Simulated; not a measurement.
# Eu2O2, PBE +U with spin-orbit coupling: a self-consistent calculation at fixed positions

Program: an electronic-structure code (development build), plane waves with its own PAW datasets. The cell is strained, with displaced atoms. It was generated, and needn't be a real material.

## Input

Lengths are in Å, energies in eV and positions fractional. Keys for the starting density, mixing and convergence are left out.

```yaml
crystal:
  lattice:
    - [-2.563784, 5.116033, 2.569138]
    - [2.567369, 0.002167, 2.568389]
    - [2.573277, 2.564633, -0.003741]
  atoms:
    - { symbol: Eu, position: [0.992486, 0.959971, 0.041394], spin: 7, spin_axis: [-0.65457, 0.50609, -0.56161] }
    - { symbol: Eu, position: [0.517849, 0.515372, 0.982193], spin: 7, spin_axis: [-0.65457, 0.50609, -0.56161] }
    - { symbol: O, position: [0.254811, 0.781474, 0.523283] }
    - { symbol: O, position: [0.739075, 0.292387, 0.475904] }
kpoints:
  mp_grid: { grid: [3, 6, 6], shift: [0.0, 0.0, 0.0] }
magnetization:
  noncollinear: true
  spin_orbit: true
scf:
  occupations: { method: fermi_dirac }
hamiltonian:
  pseudopotentials: { kind: paw_fr }
  xc: pbe
  hubbard:
    projectors: all-electron-ortho-atomic
    sites: [{ species: Eu, l: f, u_eff: 6.87 }]
basis:
  ecutwfc: 420
```

## Result

- Free energy: -18691.2133 eV per cell, -4672.8033 eV per atom (its zero depends on the PAW datasets)
- Energy extrapolated to zero smearing: -18691.2126 eV per cell
- Valence electrons: 46
- k-points at the start of the run: 108
- Spin: spinor wavefunctions
- Total spin moment of the cell: about (-9.1, 7.0, -7.8) μB

Electrons near each atom are the smooth valence density's integral over a sphere (radii in Å: Eu 1.40, O 0.95). The spheres may overlap, only waves up to 11 Å⁻¹ are summed, and the values aren't ionic charges. The spin moments are the program's own, under a smooth weight round each atom that overlaps its neighbours', so an atom can show some of a neighbour's spin and they needn't add up to the total.

| Atom | Electrons | Spin moment (x, y, z), μB |
|---|---|---|
| Eu 1 | 14.97 | -4.27, 3.28, -3.67 |
| Eu 2 | 14.99 | -4.25, 3.27, -3.66 |
| O 3 | 5.60 | -0.01, 0.01, -0.01 |
| O 4 | 5.66 | -0.05, 0.04, -0.04 |

Eigenvalues of the Hubbard occupation matrices (spin and orbital together):

- Eu 1 4f: 0.00 0.00 0.00 0.00 0.00 0.00 0.00 0.98 0.99 0.99 0.99 0.99 0.99 0.99
- Eu 2 4f: 0.00 0.00 0.00 0.00 0.00 0.00 0.00 0.98 0.99 0.99 0.99 0.99 0.99 0.99

Long-wave Fourier components of the smooth valence density, as its integral over the cell times exp(-iG·r), in electrons:

| h k l | d, Å | Re | Im |
|---|---|---|---|
| 1 0 0 | 5.923 | -0.51 | 2.24 |
| 0 1 1 | 3.099 | -1.06 | 0.00 |
| 0 1 0 | 3.098 | -0.59 | 3.57 |
| 1 0 1 | 3.095 | 1.64 | -2.10 |
| 0 0 1 | 2.970 | 10.2 | -1.44 |
| 1 1 1 | 2.964 | 10.7 | 1.29 |
| 2 0 0 | 2.961 | 10.2 | -1.60 |
| 1 -1 0 | 2.961 | 10.6 | -4.37 |
| 1 1 0 | 2.570 | 24.4 | -1.01 |
| 1 -1 -1 | 2.569 | 24.8 | 1.42 |
| 2 0 1 | 2.561 | 24.7 | -2.01 |
| 1 0 -1 | 2.361 | -0.91 | 4.02 |
| 2 1 1 | 2.354 | 1.66 | 1.95 |
| 2 -1 0 | 2.351 | 0.92 | 0.04 |

This state isn't known to be the ground state.
